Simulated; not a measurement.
# Br3Y, r2SCAN: a self-consistent calculation at fixed positions

Program: an electronic-structure code (development build), plane waves with its own PAW datasets. The cell is a known structure type with other elements put in, then strained and with its atoms displaced. It was generated, and needn't be a real material.

## Input

Lengths are in Å, energies in eV and positions fractional. Keys for the starting density, mixing and convergence are left out.

```yaml
crystal:
  lattice:
    - [4.870177, 0.023226, 0.104209]
    - [0.023226, 4.652991, -0.055367]
    - [0.104209, -0.055367, 4.640503]
  atoms:
    - { symbol: Br, position: [0.045694, 0.530963, 0.505349] }
    - { symbol: Br, position: [0.475405, 0.024903, 0.440371] }
    - { symbol: Br, position: [0.523319, 0.495802, 0.989001] }
    - { symbol: "Y", position: [0.988479, 0.999373, 0.024866] }
kpoints:
  mp_grid: { grid: [4, 4, 4], shift: [0.5, 0.0, 0.5] }
magnetization:
  spin_polarized: false
scf:
  occupations: { method: fermi_dirac }
  lower_state_search: "off"
hamiltonian:
  pseudopotentials: { kind: paw }
  xc: r2scan
basis:
  ecutwfc: 500
```

## Result

- Free energy: -12243.3836 eV per cell, -3060.8459 eV per atom (its zero depends on the PAW datasets)
- Energy extrapolated to zero smearing: -12243.3824 eV per cell
- Valence electrons: 32
- k-points at the start of the run: 32
- Spin: not polarised

Electrons near each atom are the smooth valence density's integral over a sphere (radii in Å: Br 1.40, Y 1.40). The spheres may overlap, only waves up to 11 Å⁻¹ are summed, and the values aren't ionic charges.

| Atom | Electrons |
|---|---|
| Br 1 | 6.13 |
| Br 2 | 6.16 |
| Br 3 | 6.14 |
| Y 4 | 8.44 |

Long-wave Fourier components of the smooth valence density, as the integral over the cell of the density times exp(-iG·r), in electrons:

| h k l | d, Å | Re | Im |
|---|---|---|---|
| 1 0 0 | 4.866 | 2.19 | -0.85 |
| 0 1 0 | 4.652 | 2.34 | 0.14 |
| 0 0 1 | 4.636 | 2.56 | -2.50 |
| 1 0 1 | 3.433 | 1.93 | 2.73 |
| 1 1 0 | 3.381 | 2.62 | 1.63 |
| 1 -1 0 | 3.345 | 2.37 | -1.03 |
| 0 1 -1 | 3.324 | 2.64 | 2.30 |
| 1 0 -1 | 3.285 | 2.21 | 2.14 |
| 0 1 1 | 3.245 | 2.19 | -2.73 |
| 1 -1 1 | 2.776 | 11.5 | 0.58 |
| 1 1 1 | 2.749 | 11.4 | -0.80 |
| 1 1 -1 | 2.715 | 11.1 | -1.25 |
| 1 -1 -1 | 2.653 | 10.9 | 0.20 |
| 2 0 0 | 2.433 | 8.69 | -0.32 |

This state isn't known to be the ground state.
